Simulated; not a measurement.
# O7Be4Te, BLYP: a self-consistent calculation at fixed positions

Program: an electronic-structure code (development build), plane waves with its own PAW datasets. The cell is strained, with displaced atoms. It was generated, and needn't be a real material.

## Input

Lengths are in Å, energies in eV and positions fractional. Keys for the starting density, mixing and convergence are left out.

```yaml
crystal:
  lattice:
    - [0.003328, 3.90027, 3.905732]
    - [3.896909, 0.003387, 3.905673]
    - [3.899312, 3.902615, 0.000983]
  atoms:
    - { symbol: O, position: [0.763387, 0.738217, 0.751188] }
    - { symbol: O, position: [0.741882, 0.268412, 0.240285] }
    - { symbol: O, position: [0.762967, 0.248486, 0.741096] }
    - { symbol: O, position: [0.238595, 0.744327, 0.742575] }
    - { symbol: O, position: [0.257105, 0.747599, 0.259427] }
    - { symbol: O, position: [0.73871, 0.743214, 0.248453] }
    - { symbol: O, position: [0.25997, 0.23793, 0.752048] }
    - { symbol: Be, position: [0.630491, 0.626796, 0.622614] }
    - { symbol: Be, position: [0.127987, 0.615079, 0.615093] }
    - { symbol: Be, position: [0.62625, 0.631039, 0.122725] }
    - { symbol: Be, position: [0.633021, 0.11354, 0.639578] }
    - { symbol: Te, position: [0.990812, 0.009352, 0.001186] }
kpoints:
  mp_grid: { grid: [4, 4, 4], shift: [0.0, 0.0, 0.0] }
magnetization:
  spin_polarized: false
scf:
  occupations: { method: fermi_dirac, width: 0.0238 }
  lower_state_search: "off"
hamiltonian:
  pseudopotentials: { kind: paw }
  xc: blyp
basis:
  ecutwfc: 420
```

## Result

- Free energy: -11363.4600 eV per cell, -946.9550 eV per atom (its zero depends on the PAW datasets)
- Energy extrapolated to zero smearing: -11363.4600 eV per cell
- Valence electrons: 66
- k-points at the start of the run: 36
- Spin: not polarised

Electrons near each atom are the smooth valence density's integral over a sphere (radii in Å: O 0.95, Be 1.31, Te 1.40). The spheres may overlap, only waves up to 11 Å⁻¹ are summed, and the values aren't ionic charges.

| Atom | Electrons |
|---|---|
| O 1 | 5.92 |
| O 2 | 5.82 |
| O 3 | 5.87 |
| O 4 | 5.78 |
| O 5 | 5.81 |
| O 6 | 5.83 |
| O 7 | 5.84 |
| Be 8 | 3.58 |
| Be 9 | 4.27 |
| Be 10 | 4.44 |
| Be 11 | 3.63 |
| Te 12 | 14.81 |

Long-wave Fourier components of the smooth valence density, as the integral over the cell of the density times exp(-iG·r), in electrons:

| h k l | d, Å | Re | Im |
|---|---|---|---|
| 1 1 1 | 4.507 | 8.42 | -6.91 |
| 0 0 1 | 4.505 | 10.1 | 6.66 |
| 1 0 0 | 4.502 | 10.5 | 7.36 |
| 0 1 0 | 4.502 | 9.35 | 6.17 |
| 1 1 0 | 3.905 | 15.7 | -0.93 |
| 1 0 1 | 3.900 | 15.7 | 2.94 |
| 0 1 1 | 3.896 | 15.9 | -0.50 |
| 2 1 1 | 2.760 | 4.12 | 1.50 |
| 0 1 -1 | 2.759 | 4.06 | -1.60 |
| 1 2 1 | 2.759 | 4.32 | -1.96 |
| 1 1 2 | 2.758 | 4.24 | -0.35 |
| 1 0 -1 | 2.758 | 4.08 | -0.36 |
| 1 -1 0 | 2.754 | 4.10 | -0.32 |
| 2 2 1 | 2.355 | 7.36 | 3.48 |

This state isn't known to be the ground state.
